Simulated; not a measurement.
# Li4Cl4O8, r2SCAN: a self-consistent calculation at fixed positions

Program: an electronic-structure code (development build), plane waves with its own PAW datasets. The cell is a slab in vacuum. It was generated, and needn't be a real material.

## Input

Lengths are in Å, energies in eV and positions fractional. Keys for the starting density, mixing and convergence are left out.

```yaml
crystal:
  lattice:
    - [11.270083, 0.0, 0.0]
    - [-0.048967, -4.520183, 0.0]
    - [0.0, 0.0, 12.257922]
  atoms:
    - { symbol: Li, position: [0.184077, 0.749422, 0.122253] }
    - { symbol: Li, position: [0.683002, 0.250333, 0.125152] }
    - { symbol: Li, position: [0.0982, 0.256754, 0.294085] }
    - { symbol: Li, position: [0.593805, 0.752139, 0.295419] }
    - { symbol: Cl, position: [0.946472, 0.74958, 0.23466] }
    - { symbol: Cl, position: [0.536256, 0.751893, 0.060326] }
    - { symbol: Cl, position: [0.333434, 0.246583, 0.184436] }
    - { symbol: Cl, position: [0.923832, 0.252173, 0.013871] }
    - { symbol: O, position: [0.053983, 0.553471, 0.19717] }
    - { symbol: O, position: [0.576535, 0.561067, 0.157328] }
    - { symbol: O, position: [0.985684, 0.948937, 0.328455] }
    - { symbol: O, position: [0.646071, 0.942094, 0.024755] }
    - { symbol: O, position: [0.296718, 0.440308, 0.088211] }
    - { symbol: O, position: [0.816071, 0.435067, 0.048946] }
    - { symbol: O, position: [0.228075, 0.05997, 0.221002] }
    - { symbol: O, position: [0.703288, 0.059238, 0.26207] }
kpoints:
  mp_grid: { grid: [2, 4, 1], shift: [0.5, 0.5, 0.0] }
magnetization:
  spin_polarized: false
scf:
  occupations: { method: fermi_dirac, width: 0.0489 }
  lower_state_search: "off"
hamiltonian:
  pseudopotentials: { kind: paw }
  xc: r2scan
basis:
  ecutwfc: 500
```

## Result

- Free energy: -9689.1240 eV per cell, -605.5703 eV per atom (its zero depends on the PAW datasets)
- Energy extrapolated to zero smearing: -9689.0394 eV per cell
- Valence electrons: 88
- k-points at the start of the run: 4
- Spin: not polarised

Electrons near each atom are the smooth valence density's integral over a sphere (radii in Å: Li 1.40, Cl 1.28, O 0.95). The spheres may overlap, only waves up to 11 Å⁻¹ are summed, and the values aren't ionic charges.

| Atom | Electrons |
|---|---|
| Li 1 | 3.36 |
| Li 2 | 3.89 |
| Li 3 | 3.49 |
| Li 4 | 3.07 |
| Cl 5 | 7.46 |
| Cl 6 | 7.48 |
| Cl 7 | 7.74 |
| Cl 8 | 6.77 |
| O 9 | 5.83 |
| O 10 | 5.86 |
| O 11 | 5.84 |
| O 12 | 5.75 |
| O 13 | 5.85 |
| O 14 | 5.76 |
| O 15 | 5.92 |
| O 16 | 5.42 |

Long-wave Fourier components of the smooth valence density, as its integral over the cell times exp(-iG·r), in electrons:

| h k l | d, Å | Re | Im |
|---|---|---|---|
| 0 0 1 | 12.258 | 38.3 | -58.5 |
| 1 0 0 | 11.269 | 4.85 | 6.85 |
| 1 0 1 | 8.296 | -8.89 | 0.67 |
| 1 0 -1 | 8.296 | -5.20 | 11.9 |
| 0 0 2 | 6.129 | -12.1 | -27.8 |
| 2 0 0 | 5.635 | 1.05 | -7.38 |
| 1 0 2 | 5.384 | -12.9 | 21.1 |
| 1 0 -2 | 5.384 | -4.09 | 0.34 |
| 2 0 1 | 5.120 | -12.9 | -0.52 |
| 2 0 -1 | 5.120 | 3.65 | 1.00 |
| 0 1 0 | 4.520 | 0.38 | -1.06 |
| 0 1 1 | 4.241 | -9.10 | -5.36 |
| 0 1 -1 | 4.241 | -11.2 | -0.76 |
| 1 -1 0 | 4.211 | 4.83 | 7.37 |

This state isn't known to be the ground state.
